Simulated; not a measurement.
# TiSm3, PBE0: a self-consistent calculation at fixed positions

Program: an electronic-structure code (development build), plane waves with its own PAW datasets. The cell is a known structure type with other elements put in, at an estimated volume. It was generated, and needn't be a real material.

## Input

Lengths are in Å, energies in eV and positions fractional. Keys for the starting density, mixing and convergence are left out.

```yaml
crystal:
  lattice:
    - [4.78825453, 0.0, 0.0]
    - [0.0, 4.78825453, 0.0]
    - [0.0, 0.0, 4.78825453]
  atoms:
    - { symbol: Ti, position: [0.0, 0.0, 0.0], spin: 1.0 }
    - { symbol: Sm, position: [0.0, 0.5, 0.5], spin: 5.0 }
    - { symbol: Sm, position: [0.5, 0.0, 0.5], spin: 5.0 }
    - { symbol: Sm, position: [0.5, 0.5, 0.0], spin: 5.0 }
kpoints:
  mp_grid: { grid: [2, 2, 2], shift: [0, 0, 0] }
magnetization:
  spin_polarized: true
scf:
  occupations: { method: fermi_dirac }
hamiltonian:
  pseudopotentials: { kind: paw }
  xc: pbe0
basis:
  ecutwfc: 420
```

## Result

The hybrid ran on the mesh above. Its density was then corrected to a 4×4×4 mesh, by adding the change that a PBE run showed between the two meshes.

- Free energy: -27232.0061 eV per cell, -6808.0015 eV per atom (its zero depends on the PAW datasets)
- Energy extrapolated to zero smearing: -27232.0028 eV per cell
- Valence electrons: 60
- Spin: collinear
- Total spin moment of the cell: about 21.7 μB

Electrons near each atom are the smooth valence density's integral over a sphere (radii in Å: Ti 1.40, Sm 1.40). The spheres may overlap, only waves up to 11 Å⁻¹ are summed, and the values aren't ionic charges. The spin moments are the program's own, from other spheres that don't overlap.

| Atom | Electrons | Spin moment, μB |
|---|---|---|
| Ti 1 | 10.69 | 2.09 |
| Sm 2 | 13.95 | 6.03 |
| Sm 3 | 13.96 | 6.06 |
| Sm 4 | 13.96 | 6.06 |

Long-wave Fourier components of the smooth valence density, as its integral over the cell times exp(-iG·r), in electrons:

| h k l | d, Å | Re | Im |
|---|---|---|---|
| 0 0 1 | 4.788 | -2.53 | 0.00 |
| 0 1 0 | 4.788 | -2.53 | 0.00 |
| 1 0 0 | 4.788 | -2.55 | 0.00 |
| 0 1 1 | 3.386 | -1.85 | 0.00 |
| 0 1 -1 | 3.386 | -1.85 | 0.00 |
| 1 0 1 | 3.386 | -1.84 | 0.00 |
| 1 0 -1 | 3.386 | -1.84 | 0.00 |
| 1 1 0 | 3.386 | -1.84 | 0.00 |
| 1 -1 0 | 3.386 | -1.84 | 0.00 |
| 1 1 1 | 2.764 | 31.0 | 0.00 |
| 1 1 -1 | 2.764 | 31.0 | 0.00 |
| 1 -1 1 | 2.764 | 31.0 | 0.00 |
| 1 -1 -1 | 2.764 | 31.0 | 0.00 |
| 0 0 2 | 2.394 | 26.6 | 0.00 |

This state isn't known to be the ground state. A hybrid can settle in a wrong state on a partly filled d or f shell, so these values are doubtful.
